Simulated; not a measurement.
# Ca8, r2SCAN: a self-consistent calculation at fixed positions

Program: an electronic-structure code (development build), plane waves with its own PAW datasets. The cell is strained, with displaced atoms. It was generated, and needn't be a real material.

## Input

Lengths are in Å, energies in eV and positions fractional. Keys for the starting density, mixing and convergence are left out.

```yaml
crystal:
  lattice:
    - [-2.226825, 2.162686, 6.537955]
    - [4.473722, -4.453283, 4.407964]
    - [6.657623, 2.183717, -2.193947]
  atoms:
    - { symbol: Ca, position: [0.995449, 0.025826, 0.001315] }
    - { symbol: Ca, position: [0.024673, 0.475523, 0.004965] }
    - { symbol: Ca, position: [0.428076, 0.498197, 0.466222] }
    - { symbol: Ca, position: [0.486915, 0.219661, 0.041931] }
    - { symbol: Ca, position: [0.50386, 0.008714, 0.515267] }
    - { symbol: Ca, position: [0.527442, 0.701763, 0.053908] }
    - { symbol: Ca, position: [0.03498, 0.761697, 0.546632] }
    - { symbol: Ca, position: [0.964527, 0.272827, 0.477824] }
kpoints:
  mp_grid: { grid: [3, 3, 3], shift: [0.0, 0.5, 0.5] }
magnetization:
  spin_polarized: false
scf:
  occupations: { method: fermi_dirac }
  lower_state_search: "off"
hamiltonian:
  pseudopotentials: { kind: paw }
  xc: r2scan
basis:
  ecutwfc: 500
```

## Result

- Free energy: -14572.8063 eV per cell, -1821.6008 eV per atom (its zero depends on the PAW datasets)
- Energy extrapolated to zero smearing: -14572.6466 eV per cell
- Valence electrons: 80
- k-points at the start of the run: 14
- Spin: not polarised

Electrons near each atom are the smooth valence density's integral over a sphere (radii in Å: Ca 1.40). The spheres may overlap, only waves up to 11 Å⁻¹ are summed, and the values aren't ionic charges.

| Atom | Electrons |
|---|---|
| Ca 1 | 8.30 |
| Ca 2 | 8.34 |
| Ca 3 | 8.32 |
| Ca 4 | 8.33 |
| Ca 5 | 8.30 |
| Ca 6 | 8.30 |
| Ca 7 | 8.30 |
| Ca 8 | 8.31 |

Long-wave Fourier components of the smooth valence density, as its integral over the cell times exp(-iG·r), in electrons:

| h k l | d, Å | Re | Im |
|---|---|---|---|
| 0 1 0 | 7.250 | -1.61 | -3.55 |
| 1 0 -1 | 6.228 | 0.34 | -3.72 |
| 0 0 1 | 6.225 | -0.10 | -5.06 |
| 1 0 0 | 6.157 | 0.48 | -3.75 |
| 0 1 1 | 5.619 | -3.34 | 1.21 |
| 1 1 0 | 5.541 | 0.94 | 2.63 |
| 1 -1 -1 | 4.741 | 3.05 | 2.89 |
| 1 1 -1 | 4.708 | 0.17 | -3.12 |
| 0 1 -1 | 4.153 | 2.23 | -4.75 |
| 1 -1 0 | 4.144 | -1.48 | 5.01 |
| 1 1 1 | 3.737 | -5.02 | -4.74 |
| 0 2 1 | 3.637 | -0.68 | -6.50 |
| 0 2 0 | 3.625 | 1.22 | -3.85 |
| 1 2 0 | 3.609 | -0.43 | 5.14 |

This state isn't known to be the ground state.
